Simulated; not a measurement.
# Se2GdN, r2SCAN: a self-consistent calculation at fixed positions

Program: an electronic-structure code (development build), plane waves with its own PAW datasets. The cell is a known structure type with other elements put in, at an estimated volume. It was generated, and needn't be a real material.

## Input

Lengths are in Å, energies in eV and positions fractional. Keys for the starting density, mixing and convergence are left out.

```yaml
crystal:
  lattice:
    - [3.84335298, 0.0, 0.0]
    - [-1.92167599, 3.32844146, 0.0]
    - [-1.92167599, 1.10948049, 7.14533505]
  atoms:
    - { symbol: Se, position: [0.23314, 0.76686, 0.69942] }
    - { symbol: Se, position: [0.76686, 0.23314, 0.30058] }
    - { symbol: Gd, position: [0.5, 0.5, 0.5] }
    - { symbol: "N", position: [0.0, 0.0, 0.0] }
kpoints:
  mp_grid: { grid: [6, 6, 3], shift: [0.0, 0.0, 0.0] }
magnetization:
  spin_polarized: false
scf:
  occupations: { method: cold, width: 0.1436 }
hamiltonian:
  pseudopotentials: { kind: paw }
  xc: r2scan
basis:
  ecutwfc: 500
```

## Result

- Free energy: -20675.5329 eV per cell, -5168.8832 eV per atom (its zero depends on the PAW datasets)
- Energy extrapolated to zero smearing: -20675.5304 eV per cell
- Valence electrons: 55
- k-points at the start of the run: 56 (the crystal's symmetry wasn't imposed)
- Spin: not polarised

Electrons near each atom are the smooth valence density's integral over a sphere (radii in Å: Se 1.40, Gd 1.40, N 1.02). The spheres may overlap, only waves up to 11 Å⁻¹ are summed, and the values aren't ionic charges.

| Atom | Electrons |
|---|---|
| Se 1 | 15.11 |
| Se 2 | 15.11 |
| Gd 3 | 16.21 |
| N 4 | 4.05 |

Long-wave Fourier components of the smooth valence density, as its integral over the cell times exp(-iG·r), in electrons:

| h k l | d, Å | Re | Im |
|---|---|---|---|
| 0 0 1 | 7.145 | -20.5 | 0.00 |
| 0 0 2 | 3.573 | -3.56 | 0.00 |
| 1 0 0 | 3.289 | -5.38 | 0.00 |
| 0 1 0 | 3.289 | -5.40 | 0.00 |
| 1 -1 -1 | 3.289 | -5.38 | 0.00 |
| 1 0 -1 | 3.179 | -7.73 | 0.00 |
| 0 1 1 | 3.179 | -7.70 | 0.00 |
| 1 -1 0 | 3.179 | -7.73 | 0.00 |
| 1 0 1 | 2.828 | 32.0 | 0.00 |
| 0 1 -1 | 2.828 | 32.0 | 0.00 |
| 1 -1 -2 | 2.828 | 32.0 | 0.00 |
| 1 0 -2 | 2.629 | 3.62 | 0.00 |
| 0 1 2 | 2.629 | 3.61 | 0.00 |
| 1 -1 1 | 2.629 | 3.62 | 0.00 |

This state isn't known to be the ground state.
